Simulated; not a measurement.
# Ce3Au3Mg3, PBE: a self-consistent calculation at fixed positions

Program: an electronic-structure code (development build), plane waves with its own PAW datasets. The cell is a known structure type with other elements put in, then strained and with its atoms displaced. It was generated, and needn't be a real material.

## Input

Lengths are in Å, energies in eV and positions fractional. Keys for the starting density, mixing and convergence are left out.

```yaml
crystal:
  lattice:
    - [3.571922, 6.596201, -0.025579]
    - [-3.854042, 6.759083, -0.009539]
    - [-0.008579, -0.010844, 4.200721]
  atoms:
    - { symbol: Ce, position: [0.614629, 0.372678, 0.470825] }
    - { symbol: Ce, position: [0.420707, 0.055492, 0.530517] }
    - { symbol: Ce, position: [0.010776, 0.579037, 0.48132] }
    - { symbol: Au, position: [0.983824, 0.030707, 0.498844] }
    - { symbol: Mg, position: [0.289454, 0.713509, 0.076557] }
    - { symbol: Mg, position: [0.794576, 0.997994, 0.924449] }
    - { symbol: Mg, position: [0.010902, 0.240506, 0.0426] }
    - { symbol: Au, position: [0.373728, 0.323704, 0.997173] }
    - { symbol: Au, position: [0.641571, 0.656275, 0.020229] }
kpoints:
  mp_grid: { grid: [3, 3, 4], shift: [0.5, 0.0, 0.5] }
magnetization:
  spin_polarized: false
scf:
  occupations: { method: fermi_dirac }
  lower_state_search: "off"
hamiltonian:
  pseudopotentials: { kind: paw }
  xc: pbe
basis:
  ecutwfc: 420
```

## Result

- Free energy: -64948.9201 eV per cell, -7216.5467 eV per atom (its zero depends on the PAW datasets)
- Energy extrapolated to zero smearing: -64948.5600 eV per cell
- Valence electrons: 123
- k-points at the start of the run: 18
- Spin: not polarised

Electrons near each atom are the smooth valence density's integral over a sphere (radii in Å: Ce 1.40, Au 1.40, Mg 1.40). The spheres may overlap, only waves up to 11 Å⁻¹ are summed, and the values aren't ionic charges.

| Atom | Electrons |
|---|---|
| Ce 1 | 9.53 |
| Ce 2 | 9.40 |
| Ce 3 | 9.32 |
| Au 4 | 18.06 |
| Mg 5 | 9.15 |
| Mg 6 | 9.27 |
| Mg 7 | 9.11 |
| Au 8 | 18.10 |
| Au 9 | 17.91 |

Long-wave Fourier components of the smooth valence density, as its integral over the cell times exp(-iG·r), in electrons:

| h k l | d, Å | Re | Im |
|---|---|---|---|
| 1 1 0 | 6.673 | 9.83 | 2.30 |
| 0 1 0 | 6.608 | 1.10 | -10.1 |
| 1 0 0 | 6.370 | -2.43 | 3.22 |
| 0 0 1 | 4.201 | 15.9 | -4.70 |
| 1 2 0 | 3.890 | 26.2 | 3.78 |
| 2 1 0 | 3.745 | 24.7 | -0.69 |
| 1 -1 0 | 3.710 | 26.8 | 6.43 |
| 1 1 -1 | 3.563 | -1.53 | 1.35 |
| 0 1 1 | 3.547 | -14.1 | 11.7 |
| 1 1 1 | 3.546 | -15.0 | -6.37 |
| 0 1 -1 | 3.543 | -19.9 | -3.02 |
| 1 0 -1 | 3.517 | -15.5 | -1.51 |
| 1 0 1 | 3.497 | -23.9 | -1.94 |
| 2 2 0 | 3.336 | -1.76 | -1.72 |

This state isn't known to be the ground state.
